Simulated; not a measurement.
# Na4Mg2Sn2B, PBE: a self-consistent calculation at fixed positions

Program: an electronic-structure code (development build), plane waves with its own PAW datasets. The cell is a crystal's, with a point defect. It was generated, and needn't be a real material.

## Input

Lengths are in Å, energies in eV and positions fractional. Keys for the starting density, mixing and convergence are left out.

```yaml
crystal:
  lattice:
    - [4.958372, 0.007136, -0.070614]
    - [-2.473006, 4.302249, 0.065531]
    - [-0.141197, 0.069783, 10.235278]
  atoms:
    - { symbol: Na, position: [0.333744, 0.662675, 0.590948] }
    - { symbol: Na, position: [0.674797, 0.33746, 0.076603] }
    - { symbol: Na, position: [0.339726, 0.656768, 0.921242] }
    - { symbol: Na, position: [0.61561, 0.302801, 0.415827] }
    - { symbol: Mg, position: [0.987353, 0.991691, 0.255818] }
    - { symbol: Mg, position: [0.978486, 0.021886, 0.756349] }
    - { symbol: Sn, position: [0.2927, 0.641413, 0.23977] }
    - { symbol: Sn, position: [0.683272, 0.35326, 0.745203] }
    - { symbol: B, position: [0.026577, 0.97369, 0.50953] }
kpoints:
  mp_grid: { grid: [4, 4, 2], shift: [0.5, 0.5, 0.5] }
magnetization:
  spin_polarized: false
scf:
  occupations: { method: fermi_dirac, width: 0.0324 }
  lower_state_search: "off"
hamiltonian:
  pseudopotentials: { kind: paw }
  xc: pbe
basis:
  ecutwfc: 420
```

## Result

- Free energy: -21995.6924 eV per cell, -2443.9658 eV per atom (its zero depends on the PAW datasets)
- Energy extrapolated to zero smearing: -21995.6841 eV per cell
- Valence electrons: 87
- k-points at the start of the run: 16
- Spin: not polarised

Electrons near each atom are the smooth valence density's integral over a sphere (radii in Å: Na 1.40, Mg 1.40, Sn 1.40, B 1.15). The spheres may overlap, only waves up to 11 Å⁻¹ are summed, and the values aren't ionic charges.

| Atom | Electrons |
|---|---|
| Na 1 | 8.31 |
| Na 2 | 8.28 |
| Na 3 | 8.29 |
| Na 4 | 8.30 |
| Mg 5 | 8.94 |
| Mg 6 | 8.96 |
| Sn 7 | 12.29 |
| Sn 8 | 12.29 |
| B 9 | 2.16 |

Long-wave Fourier components of the smooth valence density, as its integral over the cell times exp(-iG·r), in electrons:

| h k l | d, Å | Re | Im |
|---|---|---|---|
| 0 0 1 | 10.232 | -1.84 | 0.59 |
| 0 0 2 | 5.116 | -21.6 | -1.30 |
| 0 1 0 | 4.306 | -9.19 | -1.41 |
| 1 0 0 | 4.302 | -5.65 | -0.32 |
| 1 -1 0 | 4.290 | -6.69 | 1.20 |
| 1 -1 -1 | 4.001 | -4.90 | 1.57 |
| 1 0 -1 | 3.990 | 6.98 | 1.81 |
| 0 1 1 | 3.988 | 0.84 | 0.22 |
| 0 1 -1 | 3.949 | -8.34 | 1.65 |
| 1 0 1 | 3.941 | -7.82 | 0.00 |
| 1 -1 1 | 3.913 | -0.64 | 2.91 |
| 0 0 3 | 3.410 | 0.05 | 0.09 |
| 1 -1 -2 | 3.339 | -11.2 | -5.76 |
| 1 0 -2 | 3.321 | -14.7 | -0.96 |

This state isn't known to be the ground state.
